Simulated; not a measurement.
# O6Ti2Co2, PBE +U: a self-consistent calculation at fixed positions

Program: an electronic-structure code (development build), plane waves with its own PAW datasets. The cell matches entry 2310633 of the Crystallography Open Database, at 1.044 times its volume per atom.

## Input

Lengths are in Å, energies in eV and positions fractional. Keys for the starting density, mixing and convergence are left out.

```yaml
crystal:
  lattice:
    - [5.56441888, 0.0, 0.0]
    - [3.19162227, 4.55810378, 0.0]
    - [3.19162227, 1.66145273, 4.24451551]
  atoms:
    - { symbol: O, position: [0.558, 0.956, 0.221] }
    - { symbol: O, position: [0.221, 0.558, 0.956] }
    - { symbol: O, position: [0.956, 0.221, 0.558] }
    - { symbol: O, position: [0.442, 0.044, 0.779] }
    - { symbol: O, position: [0.779, 0.442, 0.044] }
    - { symbol: O, position: [0.044, 0.779, 0.442] }
    - { symbol: Ti, position: [0.1465, 0.1465, 0.1465] }
    - { symbol: Ti, position: [0.8535, 0.8535, 0.8535] }
    - { symbol: Co, position: [0.3549, 0.3549, 0.3549] }
    - { symbol: Co, position: [0.6451, 0.6451, 0.6451] }
kpoints:
  mp_grid: { grid: [4, 4, 4], shift: [0.0, 0.0, 0.0] }
magnetization:
  spin_polarized: true
scf:
  occupations: { method: tetrahedron }
hamiltonian:
  pseudopotentials: { kind: paw }
  xc: pbe
  hubbard:
    projectors: all-electron-ortho-atomic
    sites:
      - { species: Co, l: d, u: 3.44, j: 0.66 }
      - { species: Ti, l: d, u: 3.02, j: 0.6 }
basis:
  ecutwfc: 420
```

## Result

- Free energy: -18657.2377 eV per cell, -1865.7238 eV per atom (its zero depends on the PAW datasets)
- Valence electrons: 94
- k-points at the start of the run: 36 (the crystal's symmetry wasn't imposed)
- Spin: collinear
- Total spin moment of the cell: about 6.0 μB

Electrons near each atom are the smooth valence density's integral over a sphere (radii in Å: O 0.95, Ti 1.40, Co 1.39). The spheres may overlap, only waves up to 11 Å⁻¹ are summed, and the values aren't ionic charges. The spin moments are the program's own, from other spheres that don't overlap.

| Atom | Electrons | Spin moment, μB |
|---|---|---|
| O 1 | 5.75 | 0.05 |
| O 2 | 5.75 | 0.05 |
| O 3 | 5.75 | 0.05 |
| O 4 | 5.75 | 0.05 |
| O 5 | 5.75 | 0.05 |
| O 6 | 5.75 | 0.05 |
| Ti 7 | 11.85 | 0.05 |
| Ti 8 | 11.85 | 0.05 |
| Co 9 | 16.25 | 2.57 |
| Co 10 | 16.25 | 2.57 |

Long-wave Fourier components of the smooth valence density, as its integral over the cell times exp(-iG·r), in electrons:

| h k l | d, Å | Re | Im |
|---|---|---|---|
| 1 1 1 | 4.707 | 6.55 | 0.00 |
| 0 0 1 | 4.245 | -4.47 | 0.00 |
| 0 1 0 | 4.245 | -4.47 | 0.00 |
| 1 0 0 | 4.245 | -4.47 | 0.00 |
| 0 1 1 | 3.765 | -15.0 | 0.00 |
| 1 1 0 | 3.765 | -15.0 | 0.00 |
| 1 0 1 | 3.765 | -15.0 | 0.00 |
| 1 1 2 | 2.766 | -29.5 | 0.00 |
| 1 2 1 | 2.766 | -29.5 | 0.00 |
| 2 1 1 | 2.766 | -29.5 | 0.00 |
| 1 0 -1 | 2.569 | 23.9 | 0.00 |
| 0 1 -1 | 2.569 | 23.9 | 0.00 |
| 1 -1 0 | 2.569 | 23.9 | 0.00 |
| 1 2 2 | 2.385 | 1.02 | 0.00 |

This state isn't known to be the ground state.
